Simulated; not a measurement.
# Er4Sb4HgF2, a composed functional: a self-consistent calculation at fixed positions

Program: an electronic-structure code (development build), plane waves with its own PAW datasets. The cell is a stack of two films. It was generated, and needn't be a real material.

## Input

Lengths are in Å, energies in eV and positions fractional. Keys for the starting density, mixing and convergence are left out.

```yaml
crystal:
  lattice:
    - [3.97739, 0.00299, 0.011602]
    - [1.991285, 3.553961, -0.098921]
    - [0.054949, -0.5727, 18.9791]
  atoms:
    - { symbol: Er, position: [0.954584, 0.088758, 0.158642] }
    - { symbol: Er, position: [0.373522, 0.432015, 0.35792] }
    - { symbol: Er, position: [0.677317, 0.759129, 0.535753] }
    - { symbol: Er, position: [0.963471, 0.191543, 0.746882] }
    - { symbol: Sb, position: [0.373255, 0.454431, 0.043958] }
    - { symbol: Sb, position: [0.781545, 0.655276, 0.247662] }
    - { symbol: Sb, position: [0.077904, 0.056957, 0.447188] }
    - { symbol: Sb, position: [0.355235, 0.532832, 0.650028] }
    - { symbol: Hg, position: [0.812077, 0.571538, 0.885831] }
    - { symbol: F, position: [0.050928, 0.903466, 0.936422] }
    - { symbol: F, position: [0.352109, 0.279096, 0.841424] }
kpoints:
  mp_grid: { grid: [5, 5, 1], shift: [0.0, 0.0, 0.0] }
magnetization:
  spin_polarized: false
scf:
  occupations: { method: fermi_dirac }
  lower_state_search: "off"
hamiltonian:
  pseudopotentials: { kind: paw }
  xc:
    exchange: { pbe: { weight: 1.0, kappa: 1.163, mu: 0.1715 } }
    correlation: pbesol
basis:
  ecutwfc: 420
```

## Result

- Free energy: -89358.2116 eV per cell, -8123.4738 eV per atom (its zero depends on the PAW datasets)
- Energy extrapolated to zero smearing: -89357.1055 eV per cell
- Valence electrons: 182
- k-points at the start of the run: 13
- Spin: not polarised

Electrons near each atom are the smooth valence density's integral over a sphere (radii in Å: Er 1.40, Sb 1.40, Hg 1.40, F 0.96). The spheres may overlap, only waves up to 11 Å⁻¹ are summed, and the values aren't ionic charges.

| Atom | Electrons |
|---|---|
| Er 1 | 20.16 |
| Er 2 | 20.11 |
| Er 3 | 20.10 |
| Er 4 | 20.03 |
| Sb 5 | 12.93 |
| Sb 6 | 13.39 |
| Sb 7 | 13.52 |
| Sb 8 | 13.31 |
| Hg 9 | 18.60 |
| F 10 | 6.63 |
| F 11 | 6.70 |

Long-wave Fourier components of the smooth valence density, as its integral over the cell times exp(-iG·r), in electrons:

| h k l | d, Å | Re | Im |
|---|---|---|---|
| 0 0 1 | 18.954 | -6.57 | 1.25 |
| 0 0 2 | 9.477 | -5.80 | 8.88 |
| 0 0 3 | 6.318 | -16.3 | -0.39 |
| 0 0 4 | 4.738 | -8.90 | 8.18 |
| 0 0 5 | 3.791 | -10.9 | 14.6 |
| 0 1 0 | 3.548 | -19.0 | -6.27 |
| 0 1 -1 | 3.525 | -6.06 | -7.36 |
| 1 1 0 | 3.472 | 16.1 | -8.29 |
| 1 0 0 | 3.467 | 17.6 | 7.50 |
| 0 1 1 | 3.450 | 0.88 | -15.7 |
| 1 0 1 | 3.431 | 14.5 | 7.90 |
| 1 1 -1 | 3.430 | -7.46 | 10.4 |
| 1 1 1 | 3.401 | 22.8 | -4.22 |
| 1 0 -1 | 3.390 | 20.2 | -0.96 |

This state isn't known to be the ground state.
